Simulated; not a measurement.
# CeGe2Cr2C, RPBE: a self-consistent calculation at fixed positions

Program: an electronic-structure code (development build), plane waves with its own PAW datasets. The cell is a known structure type with other elements put in, at an estimated volume. It was generated, and needn't be a real material.

## Input

Lengths are in Å, energies in eV and positions fractional. Keys for the starting density, mixing and convergence are left out.

```yaml
crystal:
  lattice:
    - [4.038295, 0.0, 0.0]
    - [0.0, 4.038295, 0.0]
    - [0.0, 0.0, 5.319]
  atoms:
    - { symbol: Ce, position: [0.0, 0.0, 0.0] }
    - { symbol: Ge, position: [0.5, 0.5, 0.224] }
    - { symbol: Ge, position: [0.5, 0.5, 0.776] }
    - { symbol: Cr, position: [0.0, 0.5, 0.5] }
    - { symbol: Cr, position: [0.5, 0.0, 0.5] }
    - { symbol: C, position: [0.0, 0.0, 0.5] }
kpoints:
  mp_grid: { grid: [5, 5, 4], shift: [0.5, 0.5, 0.0] }
magnetization:
  spin_polarized: false
scf:
  occupations: { method: fermi_dirac, width: 0.061 }
  lower_state_search: "off"
hamiltonian:
  pseudopotentials: { kind: paw }
  xc: rpbe
basis:
  ecutwfc: 420
```

## Result

- Free energy: -22205.5410 eV per cell, -3700.9235 eV per atom (its zero depends on the PAW datasets)
- Energy extrapolated to zero smearing: -22205.5046 eV per cell
- Valence electrons: 72
- k-points at the start of the run: 18
- Spin: not polarised

Electrons near each atom are the smooth valence density's integral over a sphere (radii in Å: Ce 1.40, Ge 1.40, Cr 1.40, C 1.06). The spheres may overlap, only waves up to 11 Å⁻¹ are summed, and the values aren't ionic charges.

| Atom | Electrons |
|---|---|
| Ce 1 | 9.47 |
| Ge 2 | 13.36 |
| Ge 3 | 13.36 |
| Cr 4 | 14.04 |
| Cr 5 | 14.04 |
| C 6 | 3.85 |

Long-wave Fourier components of the smooth valence density, as its integral over the cell times exp(-iG·r), in electrons:

| h k l | d, Å | Re | Im |
|---|---|---|---|
| 0 0 1 | 5.319 | -15.1 | 0.00 |
| 0 1 0 | 4.038 | -12.5 | 0.00 |
| 1 0 0 | 4.038 | -12.5 | 0.00 |
| 0 1 1 | 3.216 | -0.68 | 0.00 |
| 0 1 -1 | 3.216 | -0.68 | 0.00 |
| 1 0 1 | 3.216 | -0.68 | 0.00 |
| 1 0 -1 | 3.216 | -0.68 | 0.00 |
| 1 1 0 | 2.856 | 6.98 | 0.00 |
| 1 -1 0 | 2.856 | 6.98 | 0.00 |
| 0 0 2 | 2.659 | 5.67 | 0.00 |
| 1 1 1 | 2.516 | 20.5 | 0.00 |
| 1 1 -1 | 2.516 | 20.5 | 0.00 |
| 1 -1 1 | 2.516 | 20.5 | 0.00 |
| 1 -1 -1 | 2.516 | 20.5 | 0.00 |

This state isn't known to be the ground state.
